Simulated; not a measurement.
# Cs4P6, HSE06: a self-consistent calculation at fixed positions

Program: an electronic-structure code (development build), plane waves with its own PAW datasets. The cell is strained, with displaced atoms. It was generated, and needn't be a real material.

## Input

Lengths are in Å, energies in eV and positions fractional. Keys for the starting density, mixing and convergence are left out.

```yaml
crystal:
  lattice:
    - [-5.135014, 0.00463, 4.782701]
    - [5.120904, -0.023606, 4.767792]
    - [-0.028291, 7.683854, 4.760168]
  atoms:
    - { symbol: Cs, position: [0.751659, 0.254016, 0.50876] }
    - { symbol: Cs, position: [0.231518, 0.742417, 0.517537] }
    - { symbol: P, position: [0.121901, 0.124386, 0.152275] }
    - { symbol: P, position: [0.261979, 0.279456, 0.847877] }
    - { symbol: P, position: [0.885247, 0.882102, 0.845802] }
    - { symbol: P, position: [0.732201, 0.729511, 0.154809] }
    - { symbol: P, position: [0.868337, 0.85368, 0.286854] }
    - { symbol: P, position: [0.165757, 0.149652, 0.704913] }
    - { symbol: Cs, position: [0.716796, 0.285902, 0.989076] }
    - { symbol: Cs, position: [0.28966, 0.72023, 0.993492] }
kpoints:
  mp_grid: { grid: [2, 2, 1], shift: [0, 0, 0] }
magnetization:
  spin_polarized: false
scf:
  occupations: { method: gaussian, width: 0.014 }
hamiltonian:
  pseudopotentials: { kind: paw }
  xc: hse06
basis:
  ecutwfc: 420
```

## Result

The hybrid ran on the mesh above. Its free energy and density were then corrected to a 3×3×3 mesh, by adding the change that a PBE run showed between the two meshes.

- Free energy: -27244.1541 eV per cell, -2724.4154 eV per atom (its zero depends on the PAW datasets)
- Valence electrons: 66
- k-points at the start of the run: 4
- Spin: not polarised

Electrons near each atom are the smooth valence density's integral over a sphere (radii in Å: Cs 1.40, P 1.39). The spheres may overlap, only waves up to 11 Å⁻¹ are summed, and the values aren't ionic charges.

| Atom | Electrons |
|---|---|
| Cs 1 | 6.69 |
| Cs 2 | 6.69 |
| P 3 | 4.55 |
| P 4 | 4.64 |
| P 5 | 4.46 |
| P 6 | 4.53 |
| P 7 | 4.73 |
| P 8 | 4.71 |
| Cs 9 | 6.70 |
| Cs 10 | 6.70 |

Long-wave Fourier components of the smooth valence density, as its integral over the cell times exp(-iG·r), in electrons:

| h k l | d, Å | Re | Im |
|---|---|---|---|
| 0 0 1 | 7.693 | 7.87 | 1.97 |
| 1 0 1 | 6.373 | 6.49 | -0.42 |
| 0 1 0 | 6.372 | 6.22 | -0.08 |
| 1 0 0 | 6.369 | 7.84 | -0.57 |
| 0 1 1 | 6.340 | 7.22 | -0.20 |
| 1 -1 0 | 5.128 | -1.12 | -0.85 |
| 1 1 1 | 4.775 | -3.95 | 0.05 |
| 1 -1 1 | 4.278 | 5.96 | -0.66 |
| 1 -1 -1 | 4.256 | 6.15 | 2.08 |
| 0 1 -1 | 4.146 | -6.65 | 0.35 |
| 1 0 2 | 4.139 | -7.45 | 0.16 |
| 1 0 -1 | 4.135 | -7.87 | 0.47 |
| 0 1 2 | 4.120 | -6.55 | -0.64 |
| 1 1 0 | 4.064 | 11.7 | 0.52 |

This state isn't known to be the ground state.
